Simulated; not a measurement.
# LiMn, a composed functional: a self-consistent calculation at fixed positions

Program: an electronic-structure code (development build), plane waves with its own PAW datasets. The cell is a known structure type with other elements put in, at an estimated volume. It was generated, and needn't be a real material.

## Input

Lengths are in Å, energies in eV and positions fractional. Keys for the starting density, mixing and convergence are left out.

```yaml
crystal:
  lattice:
    - [0.0, 2.292556, 2.292556]
    - [2.292556, 0.0, 2.292556]
    - [2.292556, 2.292556, 0.0]
  atoms:
    - { symbol: Li, position: [0.0, 0.0, 0.0] }
    - { symbol: Mn, position: [0.5, 0.5, 0.5] }
kpoints:
  mp_grid: { grid: [4, 4, 4], shift: [0, 0, 0] }
magnetization:
  spin_polarized: false
scf:
  occupations: { method: fermi_dirac }
hamiltonian:
  pseudopotentials: { kind: paw }
  xc:
    exchange: pbe
    correlation: pbe
    exx: { coeff: 0.301, omega: 0.116 }
basis:
  ecutwfc: 420
```

## Result

The hybrid ran on the mesh above. Its free energy and density were then corrected to a 7×7×7 mesh, by adding the change that a PBE run showed between the two meshes.

- Free energy: -4098.1122 eV per cell, -2049.0561 eV per atom (its zero depends on the PAW datasets)
- Valence electrons: 18
- k-points at the start of the run: 8
- Spin: not polarised

Electrons near each atom are the smooth valence density's integral over a sphere (radii in Å: Li 1.40, Mn 1.40). The spheres may overlap, only waves up to 11 Å⁻¹ are summed, and the values aren't ionic charges.

| Atom | Electrons |
|---|---|
| Li 1 | 3.79 |
| Mn 2 | 14.15 |

Long-wave Fourier components of the smooth valence density, as its integral over the cell times exp(-iG·r), in electrons:

| h k l | d, Å | Re | Im |
|---|---|---|---|
| 0 0 1 | 2.647 | -7.70 | 0.00 |
| 0 1 0 | 2.647 | -7.70 | 0.00 |
| 1 0 0 | 2.647 | -7.70 | 0.00 |
| 1 1 1 | 2.647 | -7.70 | 0.00 |
| 0 1 1 | 2.293 | 10.0 | 0.00 |
| 1 0 1 | 2.293 | 10.0 | 0.00 |
| 1 1 0 | 2.293 | 10.0 | 0.00 |
| 0 1 -1 | 1.621 | 7.17 | 0.00 |
| 1 0 -1 | 1.621 | 7.17 | 0.00 |
| 1 1 2 | 1.621 | 7.17 | 0.00 |
| 1 2 1 | 1.621 | 7.17 | 0.00 |
| 1 -1 0 | 1.621 | 7.17 | 0.00 |
| 2 1 1 | 1.621 | 7.17 | 0.00 |
| 0 1 2 | 1.383 | -3.48 | 0.00 |

A later search on this cell and these settings reached a state 48 meV per atom lower, so the state above isn't the ground state.
